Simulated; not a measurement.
# SH2, a composed functional: a self-consistent calculation at fixed positions

Program: an electronic-structure code (development build), plane waves with its own PAW datasets. The system is an isolated atom, molecule or cluster in a periodic box.

## Input

Lengths are in Å, energies in eV and positions fractional. Keys for the starting density, mixing and convergence are left out.

```yaml
crystal:
  lattice:
    - [8.470198, 0.0, 0.0]
    - [0.0, 9.082006, 0.0]
    - [0.0, 0.0, 7.722562]
  atoms:
    - { symbol: S, position: [0.570977933, 0.472919505, 0.529443503] }
    - { symbol: H, position: [0.515756555, 0.599878955, 0.517059392] }
    - { symbol: H, position: [0.429022067, 0.400121045, 0.470556497] }
kpoints:
  mp_grid: { grid: [1, 1, 1], shift: [0, 0, 0] }
magnetization:
  spin_polarized: false
scf:
  occupations: { method: fixed }
hamiltonian:
  pseudopotentials: { kind: paw }
  xc:
    exchange: pbe
    correlation: pbe
    exx: [{ coeff: 0.207, omega: 0.436 }, { coeff: 0.105 }]
basis:
  ecutwfc: 420
```

## Result

- Free energy: -934.3914 eV per cell, -311.4638 eV per atom (its zero depends on the PAW datasets)
- Valence electrons: 8
- k-points at the start of the run: 1
- Spin: not polarised

Electrons near each atom are the smooth valence density's integral over a sphere (radii in Å: S 1.32, H 0.66). The spheres may overlap, only waves up to 11 Å⁻¹ are summed, and the values aren't ionic charges.

| Atom | Electrons |
|---|---|
| S 1 | 5.63 |
| H 2 | 0.86 |
| H 3 | 0.66 |

Long-wave Fourier components of the smooth valence density, as its integral over the cell times exp(-iG·r), in electrons:

| h k l | d, Å | Re | Im |
|---|---|---|---|
| 0 1 0 | 9.082 | -7.00 | -0.97 |
| 1 0 0 | 8.470 | -6.64 | 2.12 |
| 0 0 1 | 7.723 | -6.92 | 0.92 |
| 1 1 0 | 6.194 | 5.95 | -1.21 |
| 1 -1 0 | 6.194 | 5.65 | -2.68 |
| 0 1 1 | 5.883 | 6.09 | -0.03 |
| 0 1 -1 | 5.883 | 6.00 | 1.64 |
| 1 0 1 | 5.707 | 5.37 | -2.57 |
| 1 0 -1 | 5.707 | 6.14 | -1.02 |
| 1 1 1 | 4.832 | -4.82 | 1.83 |
| 1 1 -1 | 4.832 | -5.45 | 0.25 |
| 1 -1 1 | 4.832 | -4.55 | 2.87 |
| 1 -1 -1 | 4.832 | -5.29 | 1.64 |
| 0 2 0 | 4.541 | 4.62 | 1.45 |

This state isn't known to be the ground state.
